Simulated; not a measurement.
# PdNdO2, PBE +U: a self-consistent calculation at fixed positions

Program: an electronic-structure code (development build), plane waves with its own PAW datasets. The cell is a known structure type with other elements put in, at an estimated volume. It was generated, and needn't be a real material.

## Input

Lengths are in Å, energies in eV and positions fractional. Keys for the starting density, mixing and convergence are left out.

```yaml
crystal:
  lattice:
    - [1.87797112, 3.25273617, 0.0]
    - [-1.87797112, 3.25273617, 0.0]
    - [-1.87797112, 1.08424204, 5.77058346]
  atoms:
    - { symbol: Pd, position: [0.0, 0.0, 0.0], spin: 1.0 }
    - { symbol: Nd, position: [0.5, 0.0, 0.5], spin: -3.0 }
    - { symbol: O, position: [0.108, 0.784, 0.324], spin: 0.0 }
    - { symbol: O, position: [0.892, 0.216, 0.676], spin: 0.0 }
kpoints:
  mp_grid: { grid: [6, 6, 3], shift: [0.0, 0.5, 0.5] }
magnetization:
  spin_polarized: true
scf:
  occupations: { method: fermi_dirac, width: 0.0161 }
hamiltonian:
  pseudopotentials: { kind: paw }
  xc: pbe
  hubbard:
    projectors: all-electron-ortho-atomic
    sites: [{ species: Pd, l: d, u_eff: 2.7 }]
basis:
  ecutwfc: 420
```

## Result

- Free energy: -15440.6784 eV per cell, -3860.1696 eV per atom (its zero depends on the PAW datasets)
- Energy extrapolated to zero smearing: -15440.6770 eV per cell
- Valence electrons: 44
- k-points at the start of the run: 54 (the crystal's symmetry wasn't imposed)
- Spin: collinear
- Total spin moment of the cell: about -2.6 μB

Electrons near each atom are the smooth valence density's integral over a sphere (radii in Å: Pd 1.40, Nd 1.40, O 0.95). The spheres may overlap, only waves up to 11 Å⁻¹ are summed, and the values aren't ionic charges. The spin moments are the program's own, from other spheres that don't overlap.

| Atom | Electrons | Spin moment, μB |
|---|---|---|
| Pd 1 | 17.66 | 0.09 |
| Nd 2 | 11.55 | -2.78 |
| O 3 | 5.73 | 0.10 |
| O 4 | 5.73 | 0.10 |

Eigenvalues of the Hubbard occupation matrices (spin up; spin down):

- Pd 1 4d: 0.66 0.98 0.98 0.99 0.99; 0.64 0.93 0.95 0.99 0.99

Long-wave Fourier components of the smooth valence density, as its integral over the cell times exp(-iG·r), in electrons:

| h k l | d, Å | Re | Im |
|---|---|---|---|
| 0 0 1 | 5.771 | -0.12 | 0.00 |
| 0 1 1 | 3.197 | 12.4 | 0.00 |
| 1 0 0 | 3.197 | 12.4 | 0.00 |
| 1 1 0 | 3.197 | 12.4 | 0.00 |
| 0 1 0 | 3.045 | 20.3 | 0.00 |
| 1 0 -1 | 3.045 | 20.3 | 0.00 |
| 1 1 1 | 3.045 | 20.3 | 0.00 |
| 0 0 2 | 2.885 | 12.6 | 0.00 |
| 0 1 2 | 2.600 | 8.24 | 0.00 |
| 1 0 1 | 2.600 | 8.25 | 0.00 |
| 1 1 -1 | 2.600 | 8.25 | 0.00 |
| 0 1 -1 | 2.371 | -2.53 | 0.00 |
| 1 0 -2 | 2.371 | -2.53 | 0.00 |
| 1 1 2 | 2.371 | -2.53 | 0.00 |

This state isn't known to be the ground state. An open f shell has many self-consistent states, and a run often ends in a higher one.
